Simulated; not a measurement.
# Ag4In2Li2, r2SCAN: a self-consistent calculation at fixed positions

Program: an electronic-structure code (development build), plane waves with its own PAW datasets. The cell is strained, with displaced atoms. It was generated, and needn't be a real material.

## Input

Lengths are in Å, energies in eV and positions fractional. Keys for the starting density, mixing and convergence are left out.

```yaml
crystal:
  lattice:
    - [-3.224096, 6.51821, 3.251204]
    - [3.218019, 0.012668, 3.219791]
    - [3.235483, 3.267196, -0.004796]
  atoms:
    - { symbol: Ag, position: [0.13971, 0.402162, 0.208258] }
    - { symbol: Ag, position: [0.636869, 0.886708, 0.259937] }
    - { symbol: Ag, position: [0.394879, 0.14695, 0.743254] }
    - { symbol: Ag, position: [0.871537, 0.654675, 0.716937] }
    - { symbol: In, position: [0.976937, 0.966118, 0.035768] }
    - { symbol: In, position: [0.494136, 0.526444, 0.005395] }
    - { symbol: Li, position: [0.240837, 0.789236, 0.509917] }
    - { symbol: Li, position: [0.75412, 0.279226, 0.454713] }
kpoints:
  mp_grid: { grid: [3, 5, 5], shift: [0.5, 0.5, 0.0] }
magnetization:
  spin_polarized: false
scf:
  occupations: { method: fermi_dirac }
  lower_state_search: "off"
hamiltonian:
  pseudopotentials: { kind: paw }
  xc: r2scan
basis:
  ecutwfc: 500
```

## Result

- Free energy: -42050.8144 eV per cell, -5256.3518 eV per atom (its zero depends on the PAW datasets)
- Energy extrapolated to zero smearing: -42050.7793 eV per cell
- Valence electrons: 108
- k-points at the start of the run: 38
- Spin: not polarised

Electrons near each atom are the smooth valence density's integral over a sphere (radii in Å: Ag 1.40, In 1.40, Li 1.40). The spheres may overlap, only waves up to 11 Å⁻¹ are summed, and the values aren't ionic charges.

| Atom | Electrons |
|---|---|
| Ag 1 | 18.15 |
| Ag 2 | 18.21 |
| Ag 3 | 18.15 |
| Ag 4 | 18.20 |
| In 5 | 11.66 |
| In 6 | 11.64 |
| Li 7 | 2.77 |
| Li 8 | 2.86 |

Long-wave Fourier components of the smooth valence density, as the integral over the cell of the density times exp(-iG·r), in electrons:

| h k l | d, Å | Re | Im |
|---|---|---|---|
| 1 0 0 | 7.494 | -1.86 | 2.99 |
| 1 0 1 | 3.928 | 0.79 | -7.35 |
| 0 1 1 | 3.896 | -1.95 | -1.76 |
| 0 1 0 | 3.887 | -0.25 | 4.97 |
| 0 0 1 | 3.750 | 12.8 | -2.56 |
| 2 0 0 | 3.747 | 11.5 | 3.02 |
| 1 1 1 | 3.742 | 14.1 | 0.14 |
| 1 -1 0 | 3.723 | 15.6 | 0.50 |
| 2 0 1 | 3.260 | -32.4 | 2.64 |
| 1 1 0 | 3.230 | -32.6 | 12.1 |
| 1 -1 -1 | 3.228 | -33.4 | 5.65 |
| 2 1 1 | 2.981 | 2.97 | 8.07 |
| 1 0 -1 | 2.974 | 0.94 | -1.43 |
| 2 -1 0 | 2.965 | 2.09 | 2.46 |

This state isn't known to be the ground state.
